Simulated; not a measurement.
# AgO6TeBa2, r2SCAN: a self-consistent calculation at fixed positions

Program: an electronic-structure code (development build), plane waves with its own PAW datasets. The cell is a known structure type with other elements put in, then strained and with its atoms displaced. It was generated, and needn't be a real material.

## Input

Lengths are in Å, energies in eV and positions fractional. Keys for the starting density, mixing and convergence are left out.

```yaml
crystal:
  lattice:
    - [0.025066, 5.652333, -0.086554]
    - [5.821856, 0.025066, 0.077269]
    - [2.863732, 2.905606, -4.42369]
  atoms:
    - { symbol: Ag, position: [0.996967, 0.994669, 0.989859] }
    - { symbol: O, position: [0.26175, 0.287132, 0.002929] }
    - { symbol: O, position: [0.268911, 0.758934, 0.007364] }
    - { symbol: O, position: [0.747382, 0.733147, 0.008606] }
    - { symbol: O, position: [0.734933, 0.264677, 0.006606] }
    - { symbol: Te, position: [0.483869, 0.497386, 0.010309] }
    - { symbol: O, position: [0.25399, 0.27087, 0.458232] }
    - { symbol: O, position: [0.701156, 0.709332, 0.563883] }
    - { symbol: Ba, position: [0.73761, 0.24323, 0.507775] }
    - { symbol: Ba, position: [0.241675, 0.738935, 0.520127] }
kpoints:
  mp_grid: { grid: [4, 4, 4], shift: [0.5, 0.5, 0.0] }
magnetization:
  spin_polarized: false
scf:
  occupations: { method: cold, width: 0.0413 }
  lower_state_search: "off"
hamiltonian:
  pseudopotentials: { kind: paw }
  xc: r2scan
basis:
  ecutwfc: 500
```

## Result

- Free energy: -29941.6633 eV per cell, -2994.1663 eV per atom (its zero depends on the PAW datasets)
- Energy extrapolated to zero smearing: -29941.6630 eV per cell
- Valence electrons: 91
- k-points at the start of the run: 32
- Spin: not polarised

Electrons near each atom are the smooth valence density's integral over a sphere (radii in Å: Ag 1.40, O 0.95, Te 1.40, Ba 1.40). The spheres may overlap, only waves up to 11 Å⁻¹ are summed, and the values aren't ionic charges.

| Atom | Electrons |
|---|---|
| Ag 1 | 18.18 |
| O 2 | 5.84 |
| O 3 | 5.76 |
| O 4 | 5.72 |
| O 5 | 5.73 |
| Te 6 | 15.30 |
| O 7 | 5.72 |
| O 8 | 5.71 |
| Ba 9 | 7.35 |
| Ba 10 | 7.36 |

Long-wave Fourier components of the smooth valence density, as its integral over the cell times exp(-iG·r), in electrons:

| h k l | d, Å | Re | Im |
|---|---|---|---|
| 0 1 0 | 4.921 | -0.79 | 0.32 |
| 1 0 1 | 4.827 | 0.88 | 0.79 |
| 0 1 1 | 4.801 | -0.13 | 2.28 |
| 1 0 0 | 4.695 | 0.06 | -1.14 |
| 0 0 1 | 4.416 | 26.8 | 1.08 |
| 1 1 1 | 4.073 | 25.9 | 3.32 |
| 1 -1 0 | 4.035 | 25.9 | 1.18 |
| 1 -1 1 | 3.041 | 20.2 | 0.01 |
| 1 1 2 | 2.999 | 19.6 | 1.12 |
| 1 1 0 | 2.989 | 20.1 | 0.87 |
| 1 -1 -1 | 2.921 | 19.1 | -0.57 |
| 0 2 1 | 2.910 | 19.4 | 5.08 |
| 2 0 1 | 2.825 | 18.0 | 5.93 |
| 0 1 -1 | 2.656 | 5.94 | -0.40 |

This state isn't known to be the ground state.
